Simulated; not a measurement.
# Ir3, HSE06: a self-consistent calculation at fixed positions

Program: an electronic-structure code (development build), plane waves with its own PAW datasets. The cell is a crystal's, with a point defect. It was generated, and needn't be a real material.

## Input

Lengths are in Å, energies in eV and positions fractional. Keys for the starting density, mixing and convergence are left out.

```yaml
crystal:
  lattice:
    - [3.790442, -0.058808, 0.056742]
    - [-0.058808, 3.938059, 0.104985]
    - [0.056742, 0.104985, 3.919385]
  atoms:
    - { symbol: Ir, position: [0.02679, 0.536763, 0.559519] }
    - { symbol: Ir, position: [0.523228, 0.099324, 0.483236] }
    - { symbol: Ir, position: [0.413332, 0.517566, 0.950435] }
kpoints:
  mp_grid: { grid: [3, 3, 3], shift: [0, 0, 0] }
magnetization:
  spin_polarized: false
scf:
  occupations: { method: gaussian, width: 0.033 }
hamiltonian:
  pseudopotentials: { kind: paw }
  xc: hse06
basis:
  ecutwfc: 420
```

## Result

The hybrid ran on the mesh above. Its free energy and density were then corrected to a 5×5×5 mesh, by adding the change that a PBE run showed between the two meshes.

- Free energy: -35806.4359 eV per cell, -11935.4786 eV per atom (its zero depends on the PAW datasets)
- Valence electrons: 51
- k-points at the start of the run: 14
- Spin: not polarised

Electrons near each atom are the smooth valence density's integral over a sphere (radii in Å: Ir 1.40). The spheres may overlap, only waves up to 11 Å⁻¹ are summed, and the values aren't ionic charges.

| Atom | Electrons |
|---|---|
| Ir 1 | 16.28 |
| Ir 2 | 15.90 |
| Ir 3 | 16.25 |

Long-wave Fourier components of the smooth valence density, as its integral over the cell times exp(-iG·r), in electrons:

| h k l | d, Å | Re | Im |
|---|---|---|---|
| 0 1 0 | 3.932 | -14.0 | -3.10 |
| 0 0 1 | 3.914 | -11.9 | 6.96 |
| 1 0 0 | 3.788 | -10.2 | -6.48 |
| 0 1 1 | 2.852 | -9.59 | -2.57 |
| 1 -1 0 | 2.772 | -9.90 | 0.81 |
| 1 0 1 | 2.764 | -4.59 | -2.55 |
| 0 1 -1 | 2.702 | -5.78 | 10.9 |
| 1 1 0 | 2.686 | -6.33 | 13.3 |
| 1 0 -1 | 2.681 | -8.51 | -5.89 |
| 1 -1 -1 | 2.279 | 19.5 | 7.91 |
| 1 1 1 | 2.278 | 15.7 | -4.50 |
| 1 -1 1 | 2.246 | 16.2 | 7.34 |
| 1 1 -1 | 2.156 | 16.9 | -4.22 |
| 0 2 0 | 1.966 | 11.9 | -8.83 |

This state isn't known to be the ground state.
